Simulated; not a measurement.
# K2SeCl6, BLYP: a self-consistent calculation at fixed positions

Program: an electronic-structure code (development build), plane waves with its own PAW datasets. The cell is a known structure type with other elements put in, at an estimated volume. It was generated, and needn't be a real material.

## Input

Lengths are in Å, energies in eV and positions fractional. Keys for the starting density, mixing and convergence are left out.

```yaml
crystal:
  lattice:
    - [0.0, 5.035344, 5.035344]
    - [5.035344, 0.0, 5.035344]
    - [5.035344, 5.035344, 0.0]
  atoms:
    - { symbol: K, position: [0.25, 0.25, 0.25] }
    - { symbol: K, position: [0.75, 0.75, 0.75] }
    - { symbol: Se, position: [0.0, 0.0, 0.0] }
    - { symbol: Cl, position: [0.755, 0.245, 0.245] }
    - { symbol: Cl, position: [0.245, 0.755, 0.245] }
    - { symbol: Cl, position: [0.245, 0.755, 0.755] }
    - { symbol: Cl, position: [0.755, 0.245, 0.755] }
    - { symbol: Cl, position: [0.245, 0.245, 0.755] }
    - { symbol: Cl, position: [0.755, 0.755, 0.245] }
kpoints:
  mp_grid: { grid: [3, 3, 3], shift: [0.0, 0.0, 0.0] }
magnetization:
  spin_polarized: false
scf:
  occupations: { method: fermi_dirac }
  lower_state_search: "off"
hamiltonian:
  pseudopotentials: { kind: paw }
  xc: blyp
basis:
  ecutwfc: 420
```

## Result

- Free energy: -15084.5675 eV per cell, -1676.0631 eV per atom (its zero depends on the PAW datasets)
- Energy extrapolated to zero smearing: -15084.5675 eV per cell
- Valence electrons: 76
- k-points at the start of the run: 4
- Spin: not polarised

Electrons near each atom are the smooth valence density's integral over a sphere (radii in Å: K 1.40, Se 1.40, Cl 1.28). The spheres may overlap, only waves up to 11 Å⁻¹ are summed, and the values aren't ionic charges.

| Atom | Electrons |
|---|---|
| K 1 | 7.77 |
| K 2 | 7.77 |
| Se 3 | 14.69 |
| Cl 4 | 6.15 |
| Cl 5 | 6.15 |
| Cl 6 | 6.15 |
| Cl 7 | 6.15 |
| Cl 8 | 6.15 |
| Cl 9 | 6.15 |

Long-wave Fourier components of the smooth valence density, as its integral over the cell times exp(-iG·r), in electrons:

| h k l | d, Å | Re | Im |
|---|---|---|---|
| 0 0 1 | 5.814 | 15.0 | 0.00 |
| 0 1 0 | 5.814 | 15.0 | 0.00 |
| 1 0 0 | 5.814 | 15.0 | 0.00 |
| 1 1 1 | 5.814 | 15.0 | 0.00 |
| 0 1 1 | 5.035 | 10.5 | 0.00 |
| 1 0 1 | 5.035 | 10.5 | 0.00 |
| 1 1 0 | 5.035 | 10.5 | 0.00 |
| 0 1 -1 | 3.561 | 14.5 | 0.00 |
| 1 0 -1 | 3.561 | 14.5 | 0.00 |
| 1 1 2 | 3.561 | 14.5 | 0.00 |
| 1 -1 0 | 3.561 | 14.5 | 0.00 |
| 1 2 1 | 3.561 | 14.5 | 0.00 |
| 2 1 1 | 3.561 | 14.5 | 0.00 |
| 0 1 2 | 3.036 | 10.5 | 0.00 |

This state isn't known to be the ground state.
